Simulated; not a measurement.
# MnPdSb, RPBE: a self-consistent calculation at fixed positions

Program: an electronic-structure code (development build), plane waves with its own PAW datasets. The cell is a known structure type with other elements put in, then strained and with its atoms displaced. It was generated, and needn't be a real material.

## Input

Lengths are in Å, energies in eV and positions fractional. Keys for the starting density, mixing and convergence are left out.

```yaml
crystal:
  lattice:
    - [0.104923, 3.083972, 3.205785]
    - [3.204669, 0.005773, 3.304935]
    - [3.184023, 3.162477, 0.026419]
  atoms:
    - { symbol: Mn, position: [0.488194, 0.526977, 0.492294] }
    - { symbol: Pd, position: [0.248286, 0.236559, 0.266524] }
    - { symbol: Sb, position: [0.001947, 0.002669, 0.992355] }
kpoints:
  mp_grid: { grid: [5, 5, 5], shift: [0.0, 0.5, 0.5] }
magnetization:
  spin_polarized: false
scf:
  occupations: { method: gaussian, width: 0.0337 }
  lower_state_search: "off"
hamiltonian:
  pseudopotentials: { kind: paw }
  xc: rpbe
basis:
  ecutwfc: 420
```

## Result

- Free energy: -17375.6157 eV per cell, -5791.8719 eV per atom (its zero depends on the PAW datasets)
- Energy extrapolated to zero smearing: -17375.6131 eV per cell
- Valence electrons: 48
- k-points at the start of the run: 63
- Spin: not polarised

Electrons near each atom are the smooth valence density's integral over a sphere (radii in Å: Mn 1.40, Pd 1.40, Sb 1.40). The spheres may overlap, only waves up to 11 Å⁻¹ are summed, and the values aren't ionic charges.

| Atom | Electrons |
|---|---|
| Mn 1 | 14.08 |
| Pd 2 | 17.40 |
| Sb 3 | 13.06 |

Long-wave Fourier components of the smooth valence density, as its integral over the cell times exp(-iG·r), in electrons:

| h k l | d, Å | Re | Im |
|---|---|---|---|
| 1 1 1 | 3.709 | -1.16 | 14.2 |
| 0 1 0 | 3.697 | 0.00 | -11.5 |
| 0 0 1 | 3.669 | -2.69 | -13.3 |
| 1 0 0 | 3.548 | -1.18 | -14.0 |
| 1 1 0 | 3.240 | 7.90 | -2.49 |
| 0 1 1 | 3.139 | 7.67 | -0.78 |
| 1 0 1 | 3.119 | 7.69 | 2.75 |
| 1 2 1 | 2.301 | 24.1 | -1.15 |
| 0 1 -1 | 2.274 | 23.6 | -0.62 |
| 1 1 2 | 2.244 | 23.6 | -0.52 |
| 2 1 1 | 2.221 | 23.4 | 0.28 |
| 1 0 -1 | 2.211 | 23.2 | 0.79 |
| 1 -1 0 | 2.183 | 22.7 | 1.39 |
| 1 2 0 | 1.971 | -2.75 | 8.73 |

This state isn't known to be the ground state.
